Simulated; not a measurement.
# CdN2Br2, CAM-B3LYP: a self-consistent calculation at fixed positions

Program: an electronic-structure code (development build), plane waves with its own PAW datasets. The cell is a known structure type with other elements put in, at an estimated volume. It was generated, and needn't be a real material.

## Input

Lengths are in Å, energies in eV and positions fractional. Keys for the starting density, mixing and convergence are left out.

```yaml
crystal:
  lattice:
    - [-4.122297, 0.0, 0.0]
    - [0.0, -4.31501, 4.257352]
    - [0.0, 4.31501, 4.257352]
  atoms:
    - { symbol: Cd, position: [0.0, 0.0, 0.0] }
    - { symbol: "N", position: [0.0, 0.75, 0.25] }
    - { symbol: "N", position: [0.0, 0.25, 0.75] }
    - { symbol: Br, position: [0.5, 0.226, 0.226] }
    - { symbol: Br, position: [0.5, 0.774, 0.774] }
kpoints:
  mp_grid: { grid: [3, 2, 2], shift: [0, 0, 0] }
magnetization:
  spin_polarized: false
scf:
  occupations: { method: fermi_dirac, width: 0.0195 }
hamiltonian:
  pseudopotentials: { kind: paw }
  xc: cam_b3lyp
basis:
  ecutwfc: 420
```

## Result

The hybrid ran on the mesh above. Its free energy and density were then corrected to a 5×3×3 mesh, by adding the change that a BLYP run showed between the two meshes.

- Free energy: -14623.1238 eV per cell, -2924.6248 eV per atom (its zero depends on the PAW datasets)
- Valence electrons: 44
- k-points at the start of the run: 6
- Spin: not polarised

Electrons near each atom are the smooth valence density's integral over a sphere (radii in Å: Cd 1.40, N 1.02, Br 1.40). The spheres may overlap, only waves up to 11 Å⁻¹ are summed, and the values aren't ionic charges.

| Atom | Electrons |
|---|---|
| Cd 1 | 18.79 |
| N 2 | 4.09 |
| N 3 | 4.09 |
| Br 4 | 5.97 |
| Br 5 | 5.97 |

Long-wave Fourier components of the smooth valence density, as its integral over the cell times exp(-iG·r), in electrons:

| h k l | d, Å | Re | Im |
|---|---|---|---|
| 0 0 1 | 6.061 | 19.4 | 0.00 |
| 0 1 0 | 6.061 | 19.4 | 0.00 |
| 0 1 -1 | 4.315 | 17.5 | 0.00 |
| 0 1 1 | 4.257 | 15.1 | 0.00 |
| 1 0 0 | 4.122 | 15.1 | 0.00 |
| 1 0 1 | 3.409 | 13.3 | 0.00 |
| 1 0 -1 | 3.409 | 13.3 | 0.00 |
| 1 1 0 | 3.409 | 13.3 | 0.00 |
| 1 -1 0 | 3.409 | 13.3 | 0.00 |
| 0 0 2 | 3.031 | 2.07 | 0.00 |
| 0 2 0 | 3.031 | 2.07 | 0.00 |
| 1 1 -1 | 2.981 | 1.43 | 0.00 |
| 1 -1 1 | 2.981 | 1.43 | 0.00 |
| 1 1 1 | 2.962 | 25.0 | 0.00 |

This state isn't known to be the ground state.
